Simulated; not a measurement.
# S4O8Ba4Si4Sr4Ca4, a composed functional: a self-consistent calculation at fixed positions

Program: an electronic-structure code (development build), plane waves with its own PAW datasets. The cell is a stack of two films. It was generated, and needn't be a real material.

## Input

Lengths are in Å, energies in eV and positions fractional. Keys for the starting density, mixing and convergence are left out.

```yaml
crystal:
  lattice:
    - [8.610377, 0.002162, 0.008573]
    - [0.002479, 9.999644, 0.034193]
    - [0.009336, 0.032483, 9.35998]
  atoms:
    - { symbol: S, position: [0.71295, 0.022142, 0.456527] }
    - { symbol: S, position: [0.288867, 0.517019, 0.430723] }
    - { symbol: S, position: [0.196058, 0.445723, 0.008375] }
    - { symbol: S, position: [0.821938, 0.961415, 0.033481] }
    - { symbol: O, position: [0.560774, 0.924301, 0.355133] }
    - { symbol: O, position: [0.417489, 0.424862, 0.352982] }
    - { symbol: O, position: [0.063437, 0.552987, 0.0871] }
    - { symbol: O, position: [0.927805, 0.06879, 0.09286] }
    - { symbol: O, position: [0.367061, 0.517671, 0.060552] }
    - { symbol: O, position: [0.662123, 0.009373, 0.052557] }
    - { symbol: O, position: [0.862079, 0.956881, 0.394619] }
    - { symbol: O, position: [0.156008, 0.443954, 0.390282] }
    - { symbol: Ba, position: [0.434201, 0.1595, 0.180634] }
    - { symbol: Ba, position: [0.578609, 0.678051, 0.182014] }
    - { symbol: Ba, position: [0.924166, 0.299095, 0.264587] }
    - { symbol: Ba, position: [0.07277, 0.790824, 0.272979] }
    - { symbol: Si, position: [0.454232, 0.460028, 0.560678] }
    - { symbol: Si, position: [0.416418, 0.9662, 0.565008] }
    - { symbol: Si, position: [0.954749, 0.904515, 0.890452] }
    - { symbol: Si, position: [0.931364, 0.401529, 0.89222] }
    - { symbol: Sr, position: [0.230452, 0.24192, 0.707157] }
    - { symbol: Sr, position: [0.659361, 0.719007, 0.686088] }
    - { symbol: Sr, position: [0.707491, 0.131351, 0.767955] }
    - { symbol: Sr, position: [0.168951, 0.603204, 0.761002] }
    - { symbol: Ca, position: [0.36205, 0.940551, 0.893924] }
    - { symbol: Ca, position: [0.547252, 0.437261, 0.883957] }
    - { symbol: Ca, position: [0.852178, 0.427326, 0.575434] }
    - { symbol: Ca, position: [0.051746, 0.927504, 0.556559] }
kpoints:
  mp_grid: { grid: [2, 2, 2], shift: [0.5, 0.5, 0.5] }
magnetization:
  spin_polarized: false
scf:
  occupations: { method: gaussian, width: 0.0511 }
  lower_state_search: "off"
hamiltonian:
  pseudopotentials: { kind: paw }
  xc: { exchange: { rpw86: 0.57, slater: 0.43 }, correlation: pbesol }
basis:
  ecutwfc: 420
```

## Result

- Free energy: -55398.4585 eV per cell, -1978.5164 eV per atom (its zero depends on the PAW datasets)
- Energy extrapolated to zero smearing: -55398.4471 eV per cell
- Valence electrons: 208
- k-points at the start of the run: 4
- Spin: not polarised

Electrons near each atom are the smooth valence density's integral over a sphere (radii in Å: S 1.32, O 0.95, Ba 1.40, Si 1.40, Sr 1.40, Ca 1.40). The spheres may overlap, only waves up to 11 Å⁻¹ are summed, and the values aren't ionic charges.

| Atom | Electrons |
|---|---|
| S 1 | 6.15 |
| S 2 | 7.78 |
| S 3 | 6.00 |
| S 4 | 7.98 |
| O 5 | 5.48 |
| O 6 | 5.75 |
| O 7 | 5.57 |
| O 8 | 5.83 |
| O 9 | 5.65 |
| O 10 | 5.91 |
| O 11 | 5.83 |
| O 12 | 5.99 |
| Ba 13 | 7.28 |
| Ba 14 | 7.28 |
| Ba 15 | 7.30 |
| Ba 16 | 7.31 |
| Si 17 | 3.77 |
| Si 18 | 2.89 |
| Si 19 | 3.75 |
| Si 20 | 2.97 |
| Sr 21 | 8.00 |
| Sr 22 | 7.98 |
| Sr 23 | 8.01 |
| Sr 24 | 8.05 |
| Ca 25 | 8.38 |
| Ca 26 | 8.46 |
| Ca 27 | 8.43 |
| Ca 28 | 8.52 |

Long-wave Fourier components of the smooth valence density, as its integral over the cell times exp(-iG·r), in electrons:

| h k l | d, Å | Re | Im |
|---|---|---|---|
| 0 1 0 | 9.999 | -1.70 | -2.43 |
| 0 0 1 | 9.360 | 2.42 | -3.70 |
| 1 0 0 | 8.610 | -0.29 | -0.36 |
| 0 1 1 | 6.857 | 2.67 | -5.14 |
| 0 1 -1 | 6.810 | -2.45 | 1.20 |
| 1 1 0 | 6.526 | 1.95 | 31.2 |
| 1 -1 0 | 6.523 | 1.95 | 30.4 |
| 1 0 1 | 6.343 | -8.48 | -5.20 |
| 1 0 -1 | 6.331 | -9.33 | 1.79 |
| 1 1 1 | 5.369 | 15.0 | 5.11 |
| 1 -1 -1 | 5.359 | -19.8 | 6.26 |
| 1 -1 1 | 5.344 | 9.70 | 1.33 |
| 1 1 -1 | 5.338 | -11.5 | 5.01 |
| 0 2 0 | 5.000 | 46.5 | 17.0 |

This state isn't known to be the ground state.
